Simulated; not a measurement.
# O9P3KNi, a composed functional: a self-consistent calculation at fixed positions

Program: an electronic-structure code (development build), plane waves with its own PAW datasets. The cell is strained, with displaced atoms. It was generated, and needn't be a real material.

## Input

Lengths are in Å, energies in eV and positions fractional. Keys for the starting density, mixing and convergence are left out.

```yaml
crystal:
  lattice:
    - [5.019759, 2.894132, 2.297154]
    - [-5.025035, 2.896977, 2.305042]
    - [-0.000174, -5.820825, 2.338343]
  atoms:
    - { symbol: O, position: [0.656524, 0.905106, 0.95286] }
    - { symbol: O, position: [0.939322, 0.652713, 0.882433] }
    - { symbol: O, position: [0.894728, 0.954153, 0.652885] }
    - { symbol: P, position: [0.445044, 0.00947, 0.878344] }
    - { symbol: P, position: [0.904948, 0.468997, 0.055551] }
    - { symbol: P, position: [0.03622, 0.902972, 0.492689] }
    - { symbol: O, position: [0.243878, 0.875301, 0.611647] }
    - { symbol: O, position: [0.589451, 0.241928, 0.870128] }
    - { symbol: O, position: [0.882643, 0.61573, 0.26653] }
    - { symbol: K, position: [0.474652, 0.508116, 0.501614] }
    - { symbol: O, position: [0.369045, 0.114427, 0.073189] }
    - { symbol: O, position: [0.062766, 0.347344, 0.111588] }
    - { symbol: O, position: [0.075596, 0.05508, 0.359003] }
    - { symbol: Ni, position: [0.990607, 0.00082, 0.009038] }
kpoints:
  mp_grid: { grid: [4, 4, 4], shift: [0.0, 0.5, 0.0] }
magnetization:
  spin_polarized: false
scf:
  occupations: { method: fermi_dirac, width: 0.0202 }
  lower_state_search: "off"
hamiltonian:
  pseudopotentials: { kind: paw }
  xc: { exchange: r2scan, correlation: pbe }
basis:
  ecutwfc: 500
```

## Result

- Free energy: -14783.2388 eV per cell, -1055.9456 eV per atom (its zero depends on the PAW datasets)
- Energy extrapolated to zero smearing: -14783.2242 eV per cell
- Valence electrons: 96
- k-points at the start of the run: 32
- Spin: not polarised

Electrons near each atom are the smooth valence density's integral over a sphere (radii in Å: O 0.95, P 1.39, K 1.40, Ni 1.38). The spheres may overlap, only waves up to 11 Å⁻¹ are summed, and the values aren't ionic charges.

| Atom | Electrons |
|---|---|
| O 1 | 5.84 |
| O 2 | 5.67 |
| O 3 | 5.90 |
| P 4 | 9.77 |
| P 5 | 8.78 |
| P 6 | 10.47 |
| O 7 | 6.36 |
| O 8 | 6.07 |
| O 9 | 6.18 |
| K 10 | 7.84 |
| O 11 | 5.97 |
| O 12 | 6.05 |
| O 13 | 6.04 |
| Ni 14 | 18.07 |

Long-wave Fourier components of the smooth valence density, as the integral over the cell of the density times exp(-iG·r), in electrons:

| h k l | d, Å | Re | Im |
|---|---|---|---|
| 0 0 1 | 5.452 | 22.3 | 1.84 |
| 0 1 0 | 5.419 | 24.9 | 2.44 |
| 1 0 0 | 5.411 | 24.3 | 2.46 |
| 0 1 -1 | 5.031 | 20.5 | -18.3 |
| 1 0 -1 | 5.029 | 16.3 | 20.1 |
| 1 -1 0 | 5.022 | 19.8 | -14.7 |
| 1 -1 -1 | 3.696 | -4.42 | 5.37 |
| 1 -1 1 | 3.692 | -1.58 | -5.08 |
| 1 1 -1 | 3.677 | -4.36 | -3.37 |
| 0 1 1 | 3.230 | 7.65 | -1.46 |
| 1 0 1 | 3.227 | 6.52 | -0.47 |
| 1 1 0 | 3.215 | 7.83 | 2.91 |
| 1 0 -2 | 2.985 | 12.4 | 1.73 |
| 0 1 -2 | 2.985 | 16.0 | 1.63 |

This state isn't known to be the ground state. Spin polarisation was switched off, and a magnetic state may lie much lower.
